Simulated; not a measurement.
# La2Ge2Mg2, a composed functional: a self-consistent calculation at fixed positions

Program: an electronic-structure code (development build), plane waves with its own PAW datasets. The cell is a known structure type with other elements put in, at an estimated volume, with no exact symmetry. It was generated, and needn't be a real material.

## Input

Lengths are in Å, energies in eV and positions fractional. Keys for the starting density, mixing and convergence are left out.

```yaml
crystal:
  lattice:
    - [4.62657858, 0.00566793, 0.00258093]
    - [0.00566793, 4.49154428, -0.01373359]
    - [0.00425904, -0.02266563, 7.38393169]
  atoms:
    - { symbol: La, position: [0.751335, 0.244228, 0.497142] }
    - { symbol: La, position: [0.252939, 0.767044, 0.484776] }
    - { symbol: Ge, position: [0.232284, 0.267706, 0.760928] }
    - { symbol: Ge, position: [0.775831, 0.733506, 0.240866] }
    - { symbol: Mg, position: [0.295355, 0.265787, 0.183062] }
    - { symbol: Mg, position: [0.773941, 0.757431, 0.859558] }
kpoints:
  mp_grid: { grid: [4, 4, 3], shift: [0.0, 0.5, 0.0] }
magnetization:
  spin_polarized: false
scf:
  occupations: { method: fermi_dirac }
  lower_state_search: "off"
hamiltonian:
  pseudopotentials: { kind: paw }
  xc: { exchange: rpw86, correlation: lda }
basis:
  ecutwfc: 420
```

## Result

- Free energy: -25359.2924 eV per cell, -4226.5487 eV per atom (its zero depends on the PAW datasets)
- Energy extrapolated to zero smearing: -25359.2257 eV per cell
- Valence electrons: 70
- k-points at the start of the run: 24
- Spin: not polarised

Electrons near each atom are the smooth valence density's integral over a sphere (radii in Å: La 1.40, Ge 1.40, Mg 1.40). The spheres may overlap, only waves up to 11 Å⁻¹ are summed, and the values aren't ionic charges.

| Atom | Electrons |
|---|---|
| La 1 | 8.52 |
| La 2 | 8.51 |
| Ge 3 | 12.99 |
| Ge 4 | 13.13 |
| Mg 5 | 8.91 |
| Mg 6 | 8.79 |

Long-wave Fourier components of the smooth valence density, as its integral over the cell times exp(-iG·r), in electrons:

| h k l | d, Å | Re | Im |
|---|---|---|---|
| 0 0 1 | 7.384 | -6.89 | -2.36 |
| 1 0 0 | 4.627 | 2.08 | 0.14 |
| 0 1 0 | 4.492 | -1.98 | -0.02 |
| 1 0 1 | 3.923 | 8.78 | 4.15 |
| 1 0 -1 | 3.918 | -8.58 | -0.67 |
| 0 1 -1 | 3.848 | -10.3 | 0.91 |
| 0 1 1 | 3.827 | 8.14 | 2.61 |
| 0 0 2 | 3.692 | -17.5 | 3.38 |
| 1 1 0 | 3.227 | -25.3 | 4.35 |
| 1 -1 0 | 3.219 | 25.2 | -2.75 |
| 1 1 -1 | 2.961 | -17.9 | 2.13 |
| 1 -1 1 | 2.956 | 10.9 | -1.23 |
| 1 1 1 | 2.953 | -14.1 | 2.57 |
| 1 -1 -1 | 2.945 | 21.4 | -0.39 |

This state isn't known to be the ground state.
